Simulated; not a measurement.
# Zn3Ta, PBE with spin-orbit coupling: a self-consistent calculation at fixed positions

Program: an electronic-structure code (development build), plane waves with its own PAW datasets. The cell is a known structure type with other elements put in, at an estimated volume. It was generated, and needn't be a real material.

## Input

Lengths are in Å, energies in eV and positions fractional. Keys for the starting density, mixing and convergence are left out.

```yaml
crystal:
  lattice:
    - [3.913858, 0.0, 0.0]
    - [0.0, 3.913858, 0.0]
    - [0.0, 0.0, 3.913858]
  atoms:
    - { symbol: Zn, position: [0.0, 0.5, 0.5] }
    - { symbol: Zn, position: [0.5, 0.0, 0.5] }
    - { symbol: Zn, position: [0.5, 0.5, 0.0] }
    - { symbol: Ta, position: [0.0, 0.0, 0.0] }
kpoints:
  mp_grid: { grid: [5, 5, 5], shift: [0.5, 0.5, 0.5] }
magnetization:
  noncollinear: true
  spin_orbit: true
scf:
  occupations: { method: gaussian, width: 0.0208 }
hamiltonian:
  pseudopotentials: { kind: paw_fr }
  xc: pbe
basis:
  ecutwfc: 420
```

## Result

- Free energy: -19912.3653 eV per cell, -4978.0913 eV per atom (its zero depends on the PAW datasets)
- Energy extrapolated to zero smearing: -19912.3644 eV per cell
- Valence electrons: 49
- k-points at the start of the run: 10
- Spin: spinor wavefunctions, with every site's spin moment under 0.01 μB

Electrons near each atom are the smooth valence density's integral over a sphere (radii in Å: Zn 1.40, Ta 1.40). The spheres may overlap, only waves up to 11 Å⁻¹ are summed, and the values aren't ionic charges.

| Atom | Electrons |
|---|---|
| Zn 1 | 11.54 |
| Zn 2 | 11.54 |
| Zn 3 | 11.54 |
| Ta 4 | 11.11 |

Long-wave Fourier components of the smooth valence density, as its integral over the cell times exp(-iG·r), in electrons:

| h k l | d, Å | Re | Im |
|---|---|---|---|
| 0 0 1 | 3.914 | -1.06 | 0.00 |
| 0 1 0 | 3.914 | -1.06 | 0.00 |
| 1 0 0 | 3.914 | -1.06 | 0.00 |
| 0 1 1 | 2.768 | -2.22 | 0.00 |
| 0 1 -1 | 2.768 | -2.22 | 0.00 |
| 1 0 1 | 2.768 | -2.22 | 0.00 |
| 1 0 -1 | 2.768 | -2.22 | 0.00 |
| 1 1 0 | 2.768 | -2.22 | 0.00 |
| 1 -1 0 | 2.768 | -2.22 | 0.00 |
| 1 1 1 | 2.260 | 25.3 | 0.00 |
| 1 1 -1 | 2.260 | 25.3 | 0.00 |
| 1 -1 1 | 2.260 | 25.3 | 0.00 |
| 1 -1 -1 | 2.260 | 25.3 | 0.00 |
| 0 0 2 | 1.957 | 21.9 | 0.00 |

This state isn't known to be the ground state.
